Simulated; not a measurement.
# O6WBa2Mn, PBE: a self-consistent calculation at fixed positions

Program: an electronic-structure code (development build), plane waves with its own PAW datasets. The cell is a known structure type with other elements put in, then strained and with its atoms displaced. It was generated, and needn't be a real material.

## Input

Lengths are in Å, energies in eV and positions fractional. Keys for the starting density, mixing and convergence are left out.

```yaml
crystal:
  lattice:
    - [0.007067, 4.072394, 4.09611]
    - [4.110429, -0.01042, 4.113596]
    - [4.09557, 4.075021, 0.00444]
  atoms:
    - { symbol: O, position: [0.773528, 0.226776, 0.228055] }
    - { symbol: O, position: [0.243886, 0.786836, 0.212522] }
    - { symbol: O, position: [0.236195, 0.790444, 0.757609] }
    - { symbol: O, position: [0.782579, 0.207951, 0.775864] }
    - { symbol: O, position: [0.248199, 0.206917, 0.783566] }
    - { symbol: O, position: [0.758015, 0.76304, 0.229369] }
    - { symbol: W, position: [0.008221, 0.00287, 0.018292] }
    - { symbol: Ba, position: [0.243918, 0.242595, 0.268615] }
    - { symbol: Ba, position: [0.767243, 0.760108, 0.744712] }
    - { symbol: Mn, position: [0.491407, 0.50148, 0.492631] }
kpoints:
  mp_grid: { grid: [4, 4, 4], shift: [0.0, 0.5, 0.0] }
magnetization:
  spin_polarized: false
scf:
  occupations: { method: fermi_dirac }
  lower_state_search: "off"
hamiltonian:
  pseudopotentials: { kind: paw }
  xc: pbe
basis:
  ecutwfc: 420
```

## Result

- Free energy: -29593.5009 eV per cell, -2959.3501 eV per atom (its zero depends on the PAW datasets)
- Energy extrapolated to zero smearing: -29593.3945 eV per cell
- Valence electrons: 85
- k-points at the start of the run: 32
- Spin: not polarised

Electrons near each atom are the smooth valence density's integral over a sphere (radii in Å: O 0.95, W 1.40, Ba 1.40, Mn 1.40). The spheres may overlap, only waves up to 11 Å⁻¹ are summed, and the values aren't ionic charges.

| Atom | Electrons |
|---|---|
| O 1 | 5.82 |
| O 2 | 5.85 |
| O 3 | 5.71 |
| O 4 | 5.72 |
| O 5 | 5.79 |
| O 6 | 5.68 |
| W 7 | 14.28 |
| Ba 8 | 7.40 |
| Ba 9 | 7.40 |
| Mn 10 | 14.17 |

Long-wave Fourier components of the smooth valence density, as the integral over the cell of the density times exp(-iG·r), in electrons:

| h k l | d, Å | Re | Im |
|---|---|---|---|
| 0 1 0 | 4.743 | 5.05 | 0.08 |
| 1 1 1 | 4.727 | -0.06 | -2.86 |
| 0 0 1 | 4.721 | 1.63 | -1.56 |
| 1 0 0 | 4.716 | 1.45 | -1.35 |
| 1 1 0 | 4.103 | 21.2 | -1.99 |
| 0 1 1 | 4.099 | 21.4 | 0.95 |
| 1 0 1 | 4.079 | 21.3 | 0.48 |
| 1 2 1 | 2.908 | 15.2 | -1.64 |
| 0 1 -1 | 2.897 | 15.9 | -1.54 |
| 1 -1 0 | 2.894 | 15.5 | -0.12 |
| 1 0 -1 | 2.892 | 14.8 | -0.03 |
| 1 1 2 | 2.889 | 14.6 | -1.59 |
| 2 1 1 | 2.888 | 14.3 | -0.68 |
| 1 2 0 | 2.479 | -2.19 | -1.74 |

This state isn't known to be the ground state. Spin polarisation was switched off, and a magnetic state may lie much lower.
